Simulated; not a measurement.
# Tm6Sb2Fe, a composed functional: a self-consistent calculation at fixed positions

Program: an electronic-structure code (development build), plane waves with its own PAW datasets. The cell is a known structure type with other elements put in, at an estimated volume. It was generated, and needn't be a real material.

## Input

Lengths are in Å, energies in eV and positions fractional. Keys for the starting density, mixing and convergence are left out.

```yaml
crystal:
  lattice:
    - [7.964571, 0.0, 0.0]
    - [-3.982285, 6.897523, 0.0]
    - [0.0, 0.0, 4.102566]
  atoms:
    - { symbol: Tm, position: [0.608, 0.0, 0.5] }
    - { symbol: Tm, position: [0.392, 0.392, 0.5] }
    - { symbol: Tm, position: [0.0, 0.608, 0.5] }
    - { symbol: Sb, position: [0.3333, 0.6667, 0.0] }
    - { symbol: Sb, position: [0.6667, 0.3333, 0.0] }
    - { symbol: Tm, position: [0.236, 0.0, 0.0] }
    - { symbol: Tm, position: [0.764, 0.764, 0.0] }
    - { symbol: Tm, position: [0.0, 0.236, 0.0] }
    - { symbol: Fe, position: [0.0, 0.0, 0.5] }
kpoints:
  mp_grid: { grid: [3, 3, 5], shift: [0.0, 0.0, 0.5] }
magnetization:
  spin_polarized: false
scf:
  occupations: { method: gaussian, width: 0.0182 }
  lower_state_search: "off"
hamiltonian:
  pseudopotentials: { kind: paw }
  xc: { exchange: b88, correlation: lyp }
basis:
  ecutwfc: 420
```

## Result

- Free energy: -95099.6295 eV per cell, -10566.6255 eV per atom (its zero depends on the PAW datasets)
- Energy extrapolated to zero smearing: -95099.6182 eV per cell
- Valence electrons: 184
- k-points at the start of the run: 12
- Spin: not polarised

Electrons near each atom are the smooth valence density's integral over a sphere (radii in Å: Tm 1.40, Sb 1.40, Fe 1.40). The spheres may overlap, only waves up to 11 Å⁻¹ are summed, and the values aren't ionic charges.

| Atom | Electrons |
|---|---|
| Tm 1 | 20.96 |
| Tm 2 | 20.96 |
| Tm 3 | 20.96 |
| Sb 4 | 13.41 |
| Sb 5 | 13.41 |
| Tm 6 | 21.04 |
| Tm 7 | 21.04 |
| Tm 8 | 21.04 |
| Fe 9 | 15.72 |

Long-wave Fourier components of the smooth valence density, as its integral over the cell times exp(-iG·r), in electrons:

| h k l | d, Å | Re | Im |
|---|---|---|---|
| 0 1 0 | 6.897 | 14.7 | 0.00 |
| 1 0 0 | 6.897 | 14.7 | 0.00 |
| 1 -1 0 | 6.897 | 14.7 | 0.00 |
| 0 0 1 | 4.103 | 8.94 | 0.00 |
| 1 1 0 | 3.982 | -3.84 | 7.56 |
| 2 -1 0 | 3.982 | -3.84 | -7.56 |
| 1 -2 0 | 3.982 | -3.84 | 7.56 |
| 1 0 1 | 3.526 | 7.07 | 0.00 |
| 1 0 -1 | 3.526 | 7.07 | 0.00 |
| 0 1 1 | 3.526 | 7.07 | 0.00 |
| 0 1 -1 | 3.526 | 7.07 | 0.00 |
| 1 -1 1 | 3.526 | 7.06 | 0.00 |
| 1 -1 -1 | 3.526 | 7.06 | 0.00 |
| 0 2 0 | 3.449 | 10.1 | 0.00 |

This state isn't known to be the ground state.
